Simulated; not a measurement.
# Mn4Pb2Pt10, r2SCAN: a self-consistent calculation at fixed positions

Program: an electronic-structure code (development build), plane waves with its own PAW datasets. The cell is a slab in vacuum. It was generated, and needn't be a real material.

## Input

Lengths are in Å, energies in eV and positions fractional. Keys for the starting density, mixing and convergence are left out.

```yaml
crystal:
  lattice:
    - [8.61625, 0.0, 0.0]
    - [0.138749, 4.249873, 0.0]
    - [0.0, 0.0, 24.43488653]
  atoms:
    - { symbol: Mn, position: [0.747098, 0.894797, 0.41140661] }
    - { symbol: Mn, position: [0.247907, 0.404549, 0.47443277] }
    - { symbol: Mn, position: [0.012917, 0.423391, 0.61500851] }
    - { symbol: Mn, position: [0.513111, 0.398489, 0.61140879] }
    - { symbol: Pb, position: [0.766946, 0.896401, 0.65213671] }
    - { symbol: Pb, position: [0.262123, 0.896721, 0.57698201] }
    - { symbol: Pt, position: [0.896307, 0.440633, 0.48816282] }
    - { symbol: Pt, position: [0.401072, 0.914771, 0.39955673] }
    - { symbol: Pt, position: [0.107259, 0.900807, 0.39753312] }
    - { symbol: Pt, position: [0.615306, 0.40483, 0.4851647] }
    - { symbol: Pt, position: [0.993529, 0.415861, 0.3795157] }
    - { symbol: Pt, position: [0.48609, 0.904254, 0.50842023] }
    - { symbol: Pt, position: [0.023071, 0.910196, 0.50973407] }
    - { symbol: Pt, position: [0.525199, 0.409572, 0.38059348] }
    - { symbol: Pt, position: [0.760522, 0.90264, 0.54371826] }
    - { symbol: Pt, position: [0.250975, 0.401218, 0.34786329] }
kpoints:
  mp_grid: { grid: [2, 4, 1], shift: [0.0, 0.0, 0.0] }
magnetization:
  spin_polarized: false
scf:
  occupations: { method: gaussian, width: 0.0351 }
  lower_state_search: "off"
hamiltonian:
  pseudopotentials: { kind: paw }
  xc: r2scan
efield:
  axis: 3
  dipole_correction: true
  amplitude: 0.141
basis:
  ecutwfc: 500
```

## Result

- Free energy: -164799.8288 eV per cell, -10299.9893 eV per atom (its zero depends on the PAW datasets)
- Energy extrapolated to zero smearing: -164799.8229 eV per cell
- Valence electrons: 268
- k-points at the start of the run: 6
- Spin: not polarised

Electrons near each atom are the smooth valence density's integral over a sphere (radii in Å: Mn 1.40, Pb 1.40, Pt 1.40). The spheres may overlap, only waves up to 11 Å⁻¹ are summed, and the values aren't ionic charges.

| Atom | Electrons |
|---|---|
| Mn 1 | 13.86 |
| Mn 2 | 13.87 |
| Mn 3 | 13.76 |
| Mn 4 | 13.75 |
| Pb 5 | 12.00 |
| Pb 6 | 12.14 |
| Pt 7 | 17.28 |
| Pt 8 | 17.21 |
| Pt 9 | 17.27 |
| Pt 10 | 17.23 |
| Pt 11 | 17.30 |
| Pt 12 | 17.26 |
| Pt 13 | 17.31 |
| Pt 14 | 17.16 |
| Pt 15 | 17.18 |
| Pt 16 | 17.13 |

Long-wave Fourier components of the smooth valence density, as its integral over the cell times exp(-iG·r), in electrons:

| h k l | d, Å | Re | Im |
|---|---|---|---|
| 0 0 1 | 24.435 | -224 | -29.5 |
| 0 0 2 | 12.217 | 118 | 42.4 |
| 1 0 0 | 8.612 | 1.66 | 0.49 |
| 0 0 3 | 8.145 | -13.5 | -32.7 |
| 1 0 1 | 8.122 | -26.0 | -2.44 |
| 1 0 -1 | 8.122 | 24.2 | -5.76 |
| 1 0 2 | 7.039 | 28.4 | 10.3 |
| 1 0 -2 | 7.039 | -29.5 | 14.7 |
| 0 0 4 | 6.109 | -38.4 | 8.00 |
| 1 0 3 | 5.918 | -9.09 | -18.5 |
| 1 0 -3 | 5.918 | 11.1 | -21.5 |
| 1 0 4 | 4.982 | -12.4 | 21.4 |
| 1 0 -4 | 4.982 | 13.2 | 22.3 |
| 0 0 5 | 4.887 | 28.0 | 16.5 |

This state isn't known to be the ground state.
